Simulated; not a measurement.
# Ca2V6O8, PBE +U: a self-consistent calculation at fixed positions

Program: an electronic-structure code (development build), plane waves with its own PAW datasets. The cell is a known structure type with other elements put in, at an estimated volume. It was generated, and needn't be a real material.

## Input

Lengths are in Å, energies in eV and positions fractional. Keys for the starting density, mixing and convergence are left out.

```yaml
crystal:
  lattice:
    - [5.77376, 0.0, 0.0]
    - [0.0, 5.77376, 0.0]
    - [0.0, 0.0, 5.77376]
  atoms:
    - { symbol: Ca, position: [0.0, 0.0, 0.0] }
    - { symbol: Ca, position: [0.5, 0.5, 0.5] }
    - { symbol: V, position: [0.25, 0.0, 0.5], spin: 2.0 }
    - { symbol: V, position: [0.5, 0.75, 0.0], spin: -2.0 }
    - { symbol: V, position: [0.75, 0.0, 0.5], spin: 2.0 }
    - { symbol: V, position: [0.5, 0.25, 0.0], spin: -2.0 }
    - { symbol: V, position: [0.0, 0.5, 0.75], spin: -2.0 }
    - { symbol: V, position: [0.0, 0.5, 0.25], spin: -2.0 }
    - { symbol: O, position: [0.25, 0.25, 0.25] }
    - { symbol: O, position: [0.25, 0.75, 0.75] }
    - { symbol: O, position: [0.75, 0.75, 0.25] }
    - { symbol: O, position: [0.75, 0.25, 0.75] }
    - { symbol: O, position: [0.75, 0.75, 0.75] }
    - { symbol: O, position: [0.75, 0.25, 0.25] }
    - { symbol: O, position: [0.25, 0.25, 0.75] }
    - { symbol: O, position: [0.25, 0.75, 0.25] }
kpoints:
  mp_grid: { grid: [3, 3, 3], shift: [0.5, 0.5, 0.5] }
magnetization:
  spin_polarized: true
scf:
  occupations: { method: methfessel_paxton, width: 0.0116 }
hamiltonian:
  pseudopotentials: { kind: paw }
  xc: pbe
  hubbard:
    sites: [{ species: V, l: d, u_eff: 5.08 }]
    projectors: all-electron-ortho-atomic
basis:
  ecutwfc: 420
```

## Result

- Free energy: -25643.2073 eV per cell, -1602.7005 eV per atom (its zero depends on the PAW datasets)
- Energy extrapolated to zero smearing: -25643.2073 eV per cell
- Valence electrons: 146
- k-points at the start of the run: 14 (the crystal's symmetry wasn't imposed)
- Spin: collinear
- Total spin moment of the cell: about 0.0 μB

Electrons near each atom are the smooth valence density's integral over a sphere (radii in Å: Ca 1.40, V 1.40, O 0.95). The spheres may overlap, only waves up to 11 Å⁻¹ are summed, and the values aren't ionic charges. The spin moments are the program's own, from other spheres that don't overlap.

| Atom | Electrons | Spin moment, μB |
|---|---|---|
| Ca 1 | 8.60 | 0.00 |
| Ca 2 | 8.60 | 0.00 |
| V 3 | 12.40 | 1.99 |
| V 4 | 12.40 | 1.99 |
| V 5 | 12.40 | -1.99 |
| V 6 | 12.40 | -1.99 |
| V 7 | 12.40 | -1.99 |
| V 8 | 12.40 | 1.99 |
| O 9 | 5.77 | -0.03 |
| O 10 | 5.77 | -0.03 |
| O 11 | 5.77 | -0.03 |
| O 12 | 5.76 | 0.07 |
| O 13 | 5.77 | 0.03 |
| O 14 | 5.77 | 0.03 |
| O 15 | 5.77 | 0.03 |
| O 16 | 5.76 | -0.07 |

Long-wave Fourier components of the smooth valence density, as its integral over the cell times exp(-iG·r), in electrons:

| h k l | d, Å | Re | Im |
|---|---|---|---|
| 0 1 1 | 4.083 | -5.87 | 0.00 |
| 0 1 -1 | 4.083 | -5.87 | 0.00 |
| 1 0 1 | 4.083 | -5.86 | 0.00 |
| 1 0 -1 | 4.083 | -5.87 | 0.00 |
| 1 1 0 | 4.083 | -5.87 | 0.00 |
| 1 -1 0 | 4.083 | -5.86 | 0.00 |
| 0 0 2 | 2.887 | -7.66 | 0.00 |
| 0 2 0 | 2.887 | -7.66 | 0.00 |
| 2 0 0 | 2.887 | -7.66 | 0.00 |
| 0 1 2 | 2.582 | 29.7 | 0.00 |
| 0 1 -2 | 2.582 | 29.7 | 0.00 |
| 0 2 1 | 2.582 | -29.7 | 0.00 |
| 0 2 -1 | 2.582 | -29.7 | 0.00 |
| 1 0 2 | 2.582 | -29.7 | 0.00 |

This state isn't known to be the ground state.
